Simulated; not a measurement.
# S4Au2Ca2, r2SCAN: a self-consistent calculation at fixed positions

Program: an electronic-structure code (development build), plane waves with its own PAW datasets. The cell is a known structure type with other elements put in, at an estimated volume. It was generated, and needn't be a real material.

## Input

Lengths are in Å, energies in eV and positions fractional. Keys for the starting density, mixing and convergence are left out.

```yaml
crystal:
  lattice:
    - [1.673497, 2.898581, 0.0]
    - [-1.673497, 2.898581, 0.0]
    - [0.0, 0.0, 15.628733]
  atoms:
    - { symbol: S, position: [0.0, 0.0, 0.156] }
    - { symbol: S, position: [0.0, 0.0, 0.656] }
    - { symbol: S, position: [0.0, 0.0, 0.344] }
    - { symbol: S, position: [0.0, 0.0, 0.844] }
    - { symbol: Au, position: [0.0, 0.0, 0.5] }
    - { symbol: Au, position: [0.0, 0.0, 0.0] }
    - { symbol: Ca, position: [0.3333, 0.3334, 0.25] }
    - { symbol: Ca, position: [0.6666, 0.6667, 0.75] }
kpoints:
  mp_grid: { grid: [6, 6, 2], shift: [0.0, 0.0, 0.5] }
magnetization:
  spin_polarized: false
scf:
  occupations: { method: methfessel_paxton, width: 0.1681 }
  lower_state_search: "off"
hamiltonian:
  pseudopotentials: { kind: paw }
  xc: r2scan
basis:
  ecutwfc: 500
```

## Result

- Free energy: -33594.6634 eV per cell, -4199.3329 eV per atom (its zero depends on the PAW datasets)
- Energy extrapolated to zero smearing: -33594.6616 eV per cell
- Valence electrons: 82
- k-points at the start of the run: 13
- Spin: not polarised

Electrons near each atom are the smooth valence density's integral over a sphere (radii in Å: S 1.32, Au 1.40, Ca 1.40). The spheres may overlap, only waves up to 11 Å⁻¹ are summed, and the values aren't ionic charges.

| Atom | Electrons |
|---|---|
| S 1 | 5.52 |
| S 2 | 5.52 |
| S 3 | 5.52 |
| S 4 | 5.52 |
| Au 5 | 17.70 |
| Au 6 | 17.70 |
| Ca 7 | 9.29 |
| Ca 8 | 9.29 |

Long-wave Fourier components of the smooth valence density, as its integral over the cell times exp(-iG·r), in electrons:

| h k l | d, Å | Re | Im |
|---|---|---|---|
| 0 0 2 | 7.814 | 9.07 | 0.00 |
| 0 0 4 | 3.907 | 31.2 | 0.00 |
| 0 1 0 | 2.899 | 27.0 | 0.00 |
| 1 0 0 | 2.899 | 27.0 | 0.00 |
| 1 1 0 | 2.899 | 27.0 | 0.00 |
| 0 1 1 | 2.850 | -9.49 | 0.00 |
| 0 1 -1 | 2.850 | 9.49 | 0.00 |
| 1 0 1 | 2.850 | -9.49 | 0.00 |
| 1 0 -1 | 2.850 | 9.49 | 0.00 |
| 1 1 1 | 2.850 | 9.50 | 0.00 |
| 1 1 -1 | 2.850 | -9.50 | 0.00 |
| 0 1 2 | 2.718 | 23.1 | 0.00 |
| 0 1 -2 | 2.718 | 23.1 | 0.00 |
| 1 0 2 | 2.718 | 23.1 | 0.00 |

This state isn't known to be the ground state.
